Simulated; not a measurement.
# Tl3Pd3Gd3, PBE: a self-consistent calculation at fixed positions

Program: an electronic-structure code (development build), plane waves with its own PAW datasets. The cell is strained, with displaced atoms. It was generated, and needn't be a real material.

## Input

Lengths are in Å, energies in eV and positions fractional. Keys for the starting density, mixing and convergence are left out.

```yaml
crystal:
  lattice:
    - [3.758128, 6.615804, 0.087991]
    - [-3.774453, 6.62523, -0.035431]
    - [0.060503, 0.014876, 3.654941]
  atoms:
    - { symbol: Tl, position: [0.243681, 0.765208, 0.979229] }
    - { symbol: Tl, position: [0.77374, 0.992259, 0.006476] }
    - { symbol: Tl, position: [0.012445, 0.25109, 0.986464] }
    - { symbol: Pd, position: [0.990715, 0.017029, 0.503757] }
    - { symbol: Pd, position: [0.331567, 0.343772, 0.977437] }
    - { symbol: Pd, position: [0.680524, 0.639577, 0.00518] }
    - { symbol: Gd, position: [0.582834, 0.418162, 0.484922] }
    - { symbol: Gd, position: [0.421567, 0.996376, 0.492024] }
    - { symbol: Gd, position: [0.988299, 0.60263, 0.490249] }
kpoints:
  mp_grid: { grid: [3, 3, 5], shift: [0.0, 0.0, 0.0] }
magnetization:
  spin_polarized: false
scf:
  occupations: { method: fermi_dirac }
  lower_state_search: "off"
hamiltonian:
  pseudopotentials: { kind: paw }
  xc: pbe
basis:
  ecutwfc: 420
```

## Result

- Free energy: -83230.4268 eV per cell, -9247.8252 eV per atom (its zero depends on the PAW datasets)
- Energy extrapolated to zero smearing: -83229.1843 eV per cell
- Valence electrons: 147
- k-points at the start of the run: 23
- Spin: not polarised

Electrons near each atom are the smooth valence density's integral over a sphere (radii in Å: Tl 1.40, Pd 1.40, Gd 1.40). The spheres may overlap, only waves up to 11 Å⁻¹ are summed, and the values aren't ionic charges.

| Atom | Electrons |
|---|---|
| Tl 1 | 11.57 |
| Tl 2 | 11.63 |
| Tl 3 | 11.61 |
| Pd 4 | 17.77 |
| Pd 5 | 17.39 |
| Pd 6 | 17.46 |
| Gd 7 | 15.99 |
| Gd 8 | 15.92 |
| Gd 9 | 15.98 |

Long-wave Fourier components of the smooth valence density, as its integral over the cell times exp(-iG·r), in electrons:

| h k l | d, Å | Re | Im |
|---|---|---|---|
| 1 1 0 | 6.620 | 2.12 | -0.98 |
| 0 1 0 | 6.553 | -1.68 | -0.20 |
| 1 0 0 | 6.538 | 2.83 | 2.06 |
| 1 2 0 | 3.812 | 16.0 | -6.72 |
| 2 1 0 | 3.803 | 15.8 | 7.41 |
| 1 -1 0 | 3.765 | 19.7 | -9.01 |
| 0 0 1 | 3.653 | 1.54 | 0.71 |
| 2 2 0 | 3.310 | 11.6 | -0.45 |
| 0 2 0 | 3.276 | 18.0 | -1.78 |
| 2 0 0 | 3.269 | 13.7 | 4.34 |
| 1 0 1 | 3.234 | -2.89 | -0.91 |
| 0 1 -1 | 3.225 | -12.8 | -0.81 |
| 1 1 1 | 3.210 | -8.52 | 0.07 |
| 1 1 -1 | 3.188 | -6.84 | -1.07 |

This state isn't known to be the ground state.
